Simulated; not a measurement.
# NiLi2F2, a composed functional: a self-consistent calculation at fixed positions

Program: an electronic-structure code (development build), plane waves with its own PAW datasets. The cell is a known structure type with other elements put in, then strained and with its atoms displaced. It was generated, and needn't be a real material.

## Input

Lengths are in Å, energies in eV and positions fractional. Keys for the starting density, mixing and convergence are left out.

```yaml
crystal:
  lattice:
    - [0.015272, 2.814123, 0.035681]
    - [3.835271, 0.02057, -0.003961]
    - [1.930048, 1.359401, -4.677041]
  atoms:
    - { symbol: Ni, position: [0.988396, 0.459039, 0.033307], spin: 2.0 }
    - { symbol: Li, position: [0.32904, 0.810087, 0.45855], spin: 0.0 }
    - { symbol: Li, position: [0.636279, 0.216547, 0.576245], spin: 0.0 }
    - { symbol: F, position: [0.379898, 0.346762, 0.301089], spin: 0.0 }
    - { symbol: F, position: [0.618038, 0.668753, 0.739634], spin: 0.0 }
kpoints:
  mp_grid: { grid: [4, 3, 2], shift: [0, 0, 0] }
magnetization:
  spin_polarized: true
scf:
  occupations: { method: fermi_dirac }
  lower_state_search: full
hamiltonian:
  pseudopotentials: { kind: paw }
  xc: { preset: r2scan0, exx: 0.227 }
basis:
  ecutwfc: 500
```

## Result

The hybrid ran on the mesh above. Its free energy and density were then corrected to a 7×5×4 mesh, by adding the change that an r2SCAN run showed between the two meshes.

- Free energy: -7873.0066 eV per cell, -1574.6013 eV per atom (its zero depends on the PAW datasets)
- Valence electrons: 38
- Spin: collinear
- Total spin moment of the cell: about 1.2 μB

Electrons near each atom are the smooth valence density's integral over a sphere (radii in Å: Ni 1.38, Li 1.40, F 0.96). The spheres may overlap, only waves up to 11 Å⁻¹ are summed, and the values aren't ionic charges. The spin moments are the program's own, from other spheres that don't overlap.

| Atom | Electrons | Spin moment, μB |
|---|---|---|
| Ni 1 | 18.01 | 1.12 |
| Li 2 | 3.79 | 0.01 |
| Li 3 | 4.03 | 0.01 |
| F 4 | 6.89 | 0.06 |
| F 5 | 6.84 | 0.06 |

Long-wave Fourier components of the smooth valence density, as its integral over the cell times exp(-iG·r), in electrons:

| h k l | d, Å | Re | Im |
|---|---|---|---|
| 0 0 1 | 4.692 | 9.05 | -2.54 |
| 0 1 1 | 3.553 | -22.5 | 0.69 |
| 0 1 0 | 3.547 | -18.9 | -3.51 |
| 1 0 0 | 2.714 | 3.49 | 0.70 |
| 1 0 1 | 2.676 | 8.41 | -1.13 |
| 0 1 2 | 2.427 | -5.78 | 0.00 |
| 0 1 -1 | 2.421 | -3.86 | -4.81 |
| 0 0 2 | 2.346 | 5.00 | -3.24 |
| 1 1 1 | 2.280 | -5.36 | -2.75 |
| 1 -1 0 | 2.257 | -5.69 | 2.04 |
| 1 0 -1 | 2.118 | 20.2 | 4.63 |
| 1 1 0 | 2.066 | -10.1 | -3.42 |
| 1 0 2 | 2.066 | 18.3 | -5.72 |
| 1 -1 -1 | 2.051 | -8.04 | 0.55 |

This state isn't known to be the ground state.
